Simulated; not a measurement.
# Ba2CuWO6, PBE +U: a self-consistent calculation at fixed positions

Program: an electronic-structure code (development build), plane waves with its own PAW datasets. The cell is strained, with displaced atoms. It was generated, and needn't be a real material.

## Input

Lengths are in Å, energies in eV and positions fractional. Keys for the starting density, mixing and convergence are left out.

```yaml
crystal:
  lattice:
    - [-0.007101, 5.506513, -0.039927]
    - [5.571376, -0.007101, -0.069653]
    - [2.836192, 2.780692, -4.269143]
  atoms:
    - { symbol: Ba, position: [0.74923, 0.249328, 0.510091] }
    - { symbol: Ba, position: [0.256543, 0.766217, 0.507959] }
    - { symbol: Cu, position: [0.97526, 0.99538, 0.014071], spin: 1.0 }
    - { symbol: W, position: [0.502273, 0.501841, 0.014512], spin: 1.0 }
    - { symbol: O, position: [0.253369, 0.277045, 0.993612] }
    - { symbol: O, position: [0.26097, 0.742482, 0.018656] }
    - { symbol: O, position: [0.768487, 0.693547, 0.002261] }
    - { symbol: O, position: [0.723875, 0.252798, 0.030313] }
    - { symbol: O, position: [0.288033, 0.304947, 0.431438] }
    - { symbol: O, position: [0.73427, 0.730687, 0.541301] }
kpoints:
  mp_grid: { grid: [4, 4, 4], shift: [0.0, 0.5, 0.0] }
magnetization:
  spin_polarized: true
scf:
  occupations: { method: fermi_dirac, width: 0.0409 }
  lower_state_search: "off"
hamiltonian:
  pseudopotentials: { kind: paw }
  xc: pbe
  hubbard:
    projectors: all-electron-ortho-atomic
    sites: [{ l: d, u_eff: 1.47, site: 2 }, { l: d, u_eff: 3.19, site: 3 }]
    double_counting: amf
basis:
  ecutwfc: 420
```

## Result

- Free energy: -32319.7587 eV per cell, -3231.9759 eV per atom (its zero depends on the PAW datasets)
- Energy extrapolated to zero smearing: -32319.7574 eV per cell
- Valence electrons: 89
- k-points at the start of the run: 32
- Spin: collinear
- Total spin moment of the cell: about -1.0 μB

Electrons near each atom are the smooth valence density's integral over a sphere (radii in Å: Ba 1.40, Cu 1.40, W 1.40, O 0.95). The spheres may overlap, only waves up to 11 Å⁻¹ are summed, and the values aren't ionic charges. The spin moments are the program's own, from other spheres that don't overlap.

| Atom | Electrons | Spin moment, μB |
|---|---|---|
| Ba 1 | 7.42 | 0.00 |
| Ba 2 | 7.44 | 0.00 |
| Cu 3 | 18.51 | -0.66 |
| W 4 | 14.37 | -0.01 |
| O 5 | 5.73 | -0.09 |
| O 6 | 5.75 | -0.07 |
| O 7 | 5.88 | -0.06 |
| O 8 | 5.81 | -0.08 |
| O 9 | 5.87 | 0.00 |
| O 10 | 5.72 | -0.01 |

Long-wave Fourier components of the smooth valence density, as its integral over the cell times exp(-iG·r), in electrons:

| h k l | d, Å | Re | Im |
|---|---|---|---|
| 0 1 1 | 4.702 | 1.45 | -0.13 |
| 1 0 1 | 4.641 | 4.76 | 2.05 |
| 0 1 0 | 4.593 | 1.54 | 0.60 |
| 1 0 0 | 4.579 | 3.50 | 2.73 |
| 0 0 1 | 4.213 | 25.5 | -3.99 |
| 1 -1 0 | 3.921 | 24.4 | 0.19 |
| 1 1 1 | 3.910 | 25.0 | -0.57 |
| 1 1 2 | 2.907 | 18.6 | -4.98 |
| 1 -1 -1 | 2.881 | 18.3 | 1.48 |
| 1 -1 1 | 2.860 | 18.6 | -1.45 |
| 1 1 0 | 2.826 | 18.8 | 3.79 |
| 0 2 1 | 2.785 | 18.9 | -3.71 |
| 2 0 1 | 2.753 | 17.5 | 2.83 |
| 0 1 2 | 2.534 | 8.67 | -0.55 |

This state isn't known to be the ground state.
